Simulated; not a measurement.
# Ta6Au2, r2SCAN: a self-consistent calculation at fixed positions

Program: an electronic-structure code (development build), plane waves with its own PAW datasets. The cell matches entry 1510309 of the Crystallography Open Database, at 1.043 times its volume per atom.

## Input

Lengths are in Å, energies in eV and positions fractional. Keys for the starting density, mixing and convergence are left out.

```yaml
crystal:
  lattice:
    - [5.293301, 0.0, 0.0]
    - [0.0, 5.293301, 0.0]
    - [0.0, 0.0, 5.293301]
  atoms:
    - { symbol: Ta, position: [0.25, 0.0, 0.5] }
    - { symbol: Ta, position: [0.5, 0.75, 0.0] }
    - { symbol: Ta, position: [0.75, 0.0, 0.5] }
    - { symbol: Ta, position: [0.5, 0.25, 0.0] }
    - { symbol: Ta, position: [0.0, 0.5, 0.75] }
    - { symbol: Ta, position: [0.0, 0.5, 0.25] }
    - { symbol: Au, position: [0.0, 0.0, 0.0] }
    - { symbol: Au, position: [0.5, 0.5, 0.5] }
kpoints:
  mp_grid: { grid: [4, 4, 4], shift: [0.5, 0.5, 0.5] }
magnetization:
  spin_polarized: false
scf:
  occupations: { method: fermi_dirac }
  lower_state_search: "off"
hamiltonian:
  pseudopotentials: { kind: paw }
  xc: r2scan
basis:
  ecutwfc: 500
```

## Result

- Free energy: -85993.3654 eV per cell, -10749.1707 eV per atom (its zero depends on the PAW datasets)
- Energy extrapolated to zero smearing: -85993.2085 eV per cell
- Valence electrons: 116
- k-points at the start of the run: 4
- Spin: not polarised

Electrons near each atom are the smooth valence density's integral over a sphere (radii in Å: Ta 1.40, Au 1.40). The spheres may overlap, only waves up to 11 Å⁻¹ are summed, and the values aren't ionic charges.

| Atom | Electrons |
|---|---|
| Ta 1 | 11.19 |
| Ta 2 | 11.19 |
| Ta 3 | 11.19 |
| Ta 4 | 11.19 |
| Ta 5 | 11.19 |
| Ta 6 | 11.19 |
| Au 7 | 18.07 |
| Au 8 | 18.07 |

Long-wave Fourier components of the smooth valence density, as its integral over the cell times exp(-iG·r), in electrons:

| h k l | d, Å | Re | Im |
|---|---|---|---|
| 0 1 1 | 3.743 | 11.1 | 0.00 |
| 0 1 -1 | 3.743 | 11.1 | 0.00 |
| 1 0 1 | 3.743 | 11.1 | 0.00 |
| 1 0 -1 | 3.743 | 11.1 | 0.00 |
| 1 1 0 | 3.743 | 11.1 | 0.00 |
| 1 -1 0 | 3.743 | 11.1 | 0.00 |
| 0 0 2 | 2.647 | 32.1 | 0.00 |
| 0 2 0 | 2.647 | 32.1 | 0.00 |
| 2 0 0 | 2.647 | 32.1 | 0.00 |
| 0 1 2 | 2.367 | 18.5 | 0.00 |
| 0 1 -2 | 2.367 | 18.5 | 0.00 |
| 0 2 1 | 2.367 | -18.5 | 0.00 |
| 0 2 -1 | 2.367 | -18.5 | 0.00 |
| 1 0 2 | 2.367 | -18.5 | 0.00 |

This state isn't known to be the ground state.
